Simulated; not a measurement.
# Co6Ru3, PBE: a self-consistent calculation at fixed positions

Program: an electronic-structure code (development build), plane waves with its own PAW datasets. The cell is a known structure type with other elements put in, at an estimated volume. It was generated, and needn't be a real material.

## Input

Lengths are in Å, energies in eV and positions fractional. Keys for the starting density, mixing and convergence are left out.

```yaml
crystal:
  lattice:
    - [2.843937, 4.925843, 0.0]
    - [-2.843937, 4.925843, 0.0]
    - [0.0, 0.0, 3.356157]
  atoms:
    - { symbol: Co, position: [0.26, 0.0, 0.0] }
    - { symbol: Co, position: [0.74, 0.26, 0.0] }
    - { symbol: Co, position: [0.0, 0.74, 0.0] }
    - { symbol: Co, position: [0.4, 0.6, 0.5] }
    - { symbol: Co, position: [0.0, 0.4, 0.5] }
    - { symbol: Co, position: [0.6, 0.0, 0.5] }
    - { symbol: Ru, position: [0.0, 0.0, 0.5] }
    - { symbol: Ru, position: [0.33333, 0.33334, 0.125] }
    - { symbol: Ru, position: [0.66667, 0.66666, 0.875] }
kpoints:
  mp_grid: { grid: [4, 4, 5], shift: [0.0, 0.0, 0.5] }
magnetization:
  spin_polarized: false
scf:
  occupations: { method: fermi_dirac }
  lower_state_search: "off"
hamiltonian:
  pseudopotentials: { kind: paw }
  xc: pbe
basis:
  ecutwfc: 420
```

## Result

- Free energy: -48381.6982 eV per cell, -5375.7442 eV per atom (its zero depends on the PAW datasets)
- Energy extrapolated to zero smearing: -48381.4885 eV per cell
- Valence electrons: 150
- k-points at the start of the run: 14
- Spin: not polarised

Electrons near each atom are the smooth valence density's integral over a sphere (radii in Å: Co 1.39, Ru 1.40). The spheres may overlap, only waves up to 11 Å⁻¹ are summed, and the values aren't ionic charges.

| Atom | Electrons |
|---|---|
| Co 1 | 18.16 |
| Co 2 | 18.16 |
| Co 3 | 18.16 |
| Co 4 | 17.82 |
| Co 5 | 17.82 |
| Co 6 | 17.82 |
| Ru 7 | 16.42 |
| Ru 8 | 16.40 |
| Ru 9 | 16.40 |

Long-wave Fourier components of the smooth valence density, as its integral over the cell times exp(-iG·r), in electrons:

| h k l | d, Å | Re | Im |
|---|---|---|---|
| 1 1 0 | 4.926 | 3.87 | 0.00 |
| 0 1 0 | 4.926 | 3.87 | 0.00 |
| 1 0 0 | 4.926 | 3.87 | 0.00 |
| 0 0 1 | 3.356 | 4.37 | 0.00 |
| 1 2 0 | 2.844 | -2.28 | 0.08 |
| 2 1 0 | 2.844 | -2.28 | -0.08 |
| 1 -1 0 | 2.844 | -2.28 | 0.08 |
| 0 1 1 | 2.774 | -8.16 | 0.00 |
| 0 1 -1 | 2.774 | 13.8 | 0.00 |
| 1 0 1 | 2.774 | -8.16 | 0.00 |
| 1 0 -1 | 2.774 | 13.8 | 0.00 |
| 1 1 1 | 2.774 | 13.8 | 0.00 |
| 1 1 -1 | 2.774 | -8.16 | 0.00 |
| 2 2 0 | 2.463 | 7.13 | 0.00 |

This state isn't known to be the ground state.
